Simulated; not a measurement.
# Cu2Te2, r2SCAN: a self-consistent calculation at fixed positions

Program: an electronic-structure code (development build), plane waves with its own PAW datasets. The cell is a known structure type with other elements put in, at an estimated volume. It was generated, and needn't be a real material.

## Input

Lengths are in Å, energies in eV and positions fractional. Keys for the starting density, mixing and convergence are left out.

```yaml
crystal:
  lattice:
    - [5.70275434, 2.85137717, 2.85137717]
    - [2.85137717, 5.70275434, 2.85137717]
    - [2.85137717, 2.85137717, 5.70275434]
  atoms:
    - { symbol: Cu, position: [0.0, 0.0, 0.0], spin: 1.0 }
    - { symbol: Cu, position: [0.5, 0.5, 0.5], spin: 1.0 }
    - { symbol: Te, position: [0.25, 0.25, 0.25] }
    - { symbol: Te, position: [0.75, 0.75, 0.75] }
kpoints:
  mp_grid: { grid: [5, 5, 5], shift: [0.5, 0.5, 0.5] }
magnetization:
  spin_polarized: true
scf:
  occupations: { method: fermi_dirac }
hamiltonian:
  pseudopotentials: { kind: paw }
  xc: r2scan
basis:
  ecutwfc: 500
```

## Result

- Free energy: -27251.8112 eV per cell, -6812.9528 eV per atom (its zero depends on the PAW datasets)
- Energy extrapolated to zero smearing: -27251.7685 eV per cell
- Valence electrons: 70
- k-points at the start of the run: 19
- Spin: collinear, with every site's spin moment under 0.01 μB

Electrons near each atom are the smooth valence density's integral over a sphere (radii in Å: Cu 1.40, Te 1.40). The spheres may overlap, only waves up to 11 Å⁻¹ are summed, and the values aren't ionic charges.

| Atom | Electrons |
|---|---|
| Cu 1 | 18.23 |
| Cu 2 | 18.23 |
| Te 3 | 13.92 |
| Te 4 | 13.92 |

Long-wave Fourier components of the smooth valence density, as the integral over the cell of the density times exp(-iG·r), in electrons:

| h k l | d, Å | Re | Im |
|---|---|---|---|
| 1 0 1 | 3.292 | 10.0 | 0.00 |
| 1 1 0 | 3.292 | 10.0 | 0.00 |
| 0 1 1 | 3.292 | 10.0 | 0.00 |
| 2 2 2 | 3.292 | 10.0 | 0.00 |
| 1 1 2 | 2.851 | 46.2 | 0.00 |
| 1 2 1 | 2.851 | 46.2 | 0.00 |
| 2 1 1 | 2.851 | 46.2 | 0.00 |
| 0 1 -1 | 2.016 | 35.1 | 0.00 |
| 1 -1 0 | 2.016 | 35.1 | 0.00 |
| 1 0 -1 | 2.016 | 35.1 | 0.00 |
| 2 3 3 | 2.016 | 35.1 | 0.00 |
| 3 2 3 | 2.016 | 35.1 | 0.00 |
| 3 3 2 | 2.016 | 35.1 | 0.00 |
| 0 0 2 | 1.719 | 10.5 | 0.00 |

This state isn't known to be the ground state.
